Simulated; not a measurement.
# CoHf, RPBE: a self-consistent calculation at fixed positions

Program: an electronic-structure code (development build), plane waves with its own PAW datasets. The cell is a known structure type with other elements put in, then strained and with its atoms displaced. It was generated, and needn't be a real material.

## Input

Lengths are in Å, energies in eV and positions fractional. Keys for the starting density, mixing and convergence are left out.

```yaml
crystal:
  lattice:
    - [3.297958, 0.057763, -0.012738]
    - [0.057763, 3.29817, 0.053214]
    - [-0.012738, 0.053214, 3.290945]
  atoms:
    - { symbol: Co, position: [0.038728, 0.008968, 0.972913] }
    - { symbol: Hf, position: [0.511987, 0.518923, 0.443696] }
kpoints:
  mp_grid: { grid: [6, 6, 6], shift: [0.0, 0.5, 0.5] }
magnetization:
  spin_polarized: false
scf:
  occupations: { method: fermi_dirac, width: 0.011 }
  lower_state_search: "off"
hamiltonian:
  pseudopotentials: { kind: paw }
  xc: rpbe
basis:
  ecutwfc: 420
```

## Result

- Free energy: -20865.2807 eV per cell, -10432.6403 eV per atom (its zero depends on the PAW datasets)
- Energy extrapolated to zero smearing: -20865.2793 eV per cell
- Valence electrons: 43
- k-points at the start of the run: 108
- Spin: not polarised

Electrons near each atom are the smooth valence density's integral over a sphere (radii in Å: Co 1.39, Hf 1.40). The spheres may overlap, only waves up to 11 Å⁻¹ are summed, and the values aren't ionic charges.

| Atom | Electrons |
|---|---|
| Co 1 | 16.58 |
| Hf 2 | 23.84 |

Long-wave Fourier components of the smooth valence density, as its integral over the cell times exp(-iG·r), in electrons:

| h k l | d, Å | Re | Im |
|---|---|---|---|
| 1 0 0 | 3.296 | -5.50 | -1.83 |
| 0 1 0 | 3.295 | -5.03 | 1.45 |
| 0 0 1 | 3.290 | -4.18 | -4.14 |
| 1 1 0 | 2.373 | 24.6 | -6.00 |
| 0 1 1 | 2.367 | 24.8 | 4.59 |
| 1 0 -1 | 2.338 | 22.8 | -10.3 |
| 1 0 1 | 2.318 | 24.3 | 3.09 |
| 0 1 -1 | 2.291 | 22.8 | -8.74 |
| 1 -1 0 | 2.291 | 24.4 | -1.38 |
| 1 1 1 | 1.940 | -2.44 | -3.06 |
| 1 1 -1 | 1.909 | -1.72 | 1.88 |
| 1 -1 -1 | 1.905 | -2.43 | 0.33 |
| 1 -1 1 | 1.855 | -1.38 | -4.43 |
| 2 0 0 | 1.648 | 16.2 | -5.10 |

This state isn't known to be the ground state.
